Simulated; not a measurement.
# Ba3MgV2O9, a composed functional: a self-consistent calculation at fixed positions

Program: an electronic-structure code (development build), plane waves with its own PAW datasets. The cell is a known structure type with other elements put in, then strained and with its atoms displaced. It was generated, and needn't be a real material.

## Input

Lengths are in Å, energies in eV and positions fractional. Keys for the starting density, mixing and convergence are left out.

```yaml
crystal:
  lattice:
    - [5.621911, -0.023821, 0.018227]
    - [-2.83158, 4.85289, -0.012489]
    - [0.022394, -0.004789, 6.896642]
  atoms:
    - { symbol: Ba, position: [0.338335, 0.678346, 0.650024] }
    - { symbol: Ba, position: [0.678429, 0.322742, 0.348763] }
    - { symbol: Ba, position: [0.971287, 0.972192, 0.015579] }
    - { symbol: Mg, position: [0.98469, 0.997642, 0.516776] }
    - { symbol: V, position: [0.34323, 0.682582, 0.182786] }
    - { symbol: V, position: [0.635075, 0.330235, 0.81951] }
    - { symbol: O, position: [0.478578, 0.994394, 0.998807] }
    - { symbol: O, position: [0.035877, 0.537086, 0.983276] }
    - { symbol: O, position: [0.496513, 0.478965, 0.01388] }
    - { symbol: O, position: [0.170509, 0.306992, 0.335347] }
    - { symbol: O, position: [0.662565, 0.84803, 0.31589] }
    - { symbol: O, position: [0.157945, 0.80303, 0.316913] }
    - { symbol: O, position: [0.325026, 0.159453, 0.688053] }
    - { symbol: O, position: [0.822594, 0.661949, 0.671649] }
    - { symbol: O, position: [0.799268, 0.142168, 0.64408] }
kpoints:
  mp_grid: { grid: [4, 4, 3], shift: [0.5, 0.5, 0.0] }
magnetization:
  spin_polarized: false
scf:
  occupations: { method: fermi_dirac, width: 0.0137 }
  lower_state_search: "off"
hamiltonian:
  pseudopotentials: { kind: paw }
  xc: { exchange: rpbe, correlation: vwn5 }
basis:
  ecutwfc: 420
```

## Result

- Free energy: -31102.3950 eV per cell, -2073.4930 eV per atom (its zero depends on the PAW datasets)
- Energy extrapolated to zero smearing: -31102.3950 eV per cell
- Valence electrons: 120
- k-points at the start of the run: 24
- Spin: not polarised

Electrons near each atom are the smooth valence density's integral over a sphere (radii in Å: Ba 1.40, Mg 1.40, V 1.40, O 0.95). The spheres may overlap, only waves up to 11 Å⁻¹ are summed, and the values aren't ionic charges.

| Atom | Electrons |
|---|---|
| Ba 1 | 7.50 |
| Ba 2 | 7.51 |
| Ba 3 | 7.50 |
| Mg 4 | 10.26 |
| V 5 | 13.41 |
| V 6 | 13.14 |
| O 7 | 5.71 |
| O 8 | 5.67 |
| O 9 | 5.71 |
| O 10 | 5.71 |
| O 11 | 5.79 |
| O 12 | 5.77 |
| O 13 | 5.78 |
| O 14 | 5.76 |
| O 15 | 5.77 |

Long-wave Fourier components of the smooth valence density, as its integral over the cell times exp(-iG·r), in electrons:

| h k l | d, Å | Re | Im |
|---|---|---|---|
| 0 0 1 | 6.896 | 0.41 | -0.32 |
| 1 -1 0 | 4.880 | -2.15 | -0.89 |
| 1 0 0 | 4.844 | -5.28 | -0.11 |
| 0 1 0 | 4.841 | 0.96 | 2.54 |
| 1 -1 1 | 3.995 | 7.63 | -1.66 |
| 1 0 1 | 3.973 | -26.2 | -4.53 |
| 1 -1 -1 | 3.972 | -26.7 | -5.71 |
| 0 1 -1 | 3.965 | -26.6 | 2.64 |
| 0 1 1 | 3.960 | 3.95 | 2.18 |
| 1 0 -1 | 3.955 | 1.56 | -2.22 |
| 0 0 2 | 3.448 | -4.54 | -2.78 |
| 1 -1 2 | 2.825 | 17.9 | -0.40 |
| 1 0 2 | 2.816 | 5.49 | 0.90 |
| 2 -1 0 | 2.811 | 17.9 | 4.09 |

This state isn't known to be the ground state.
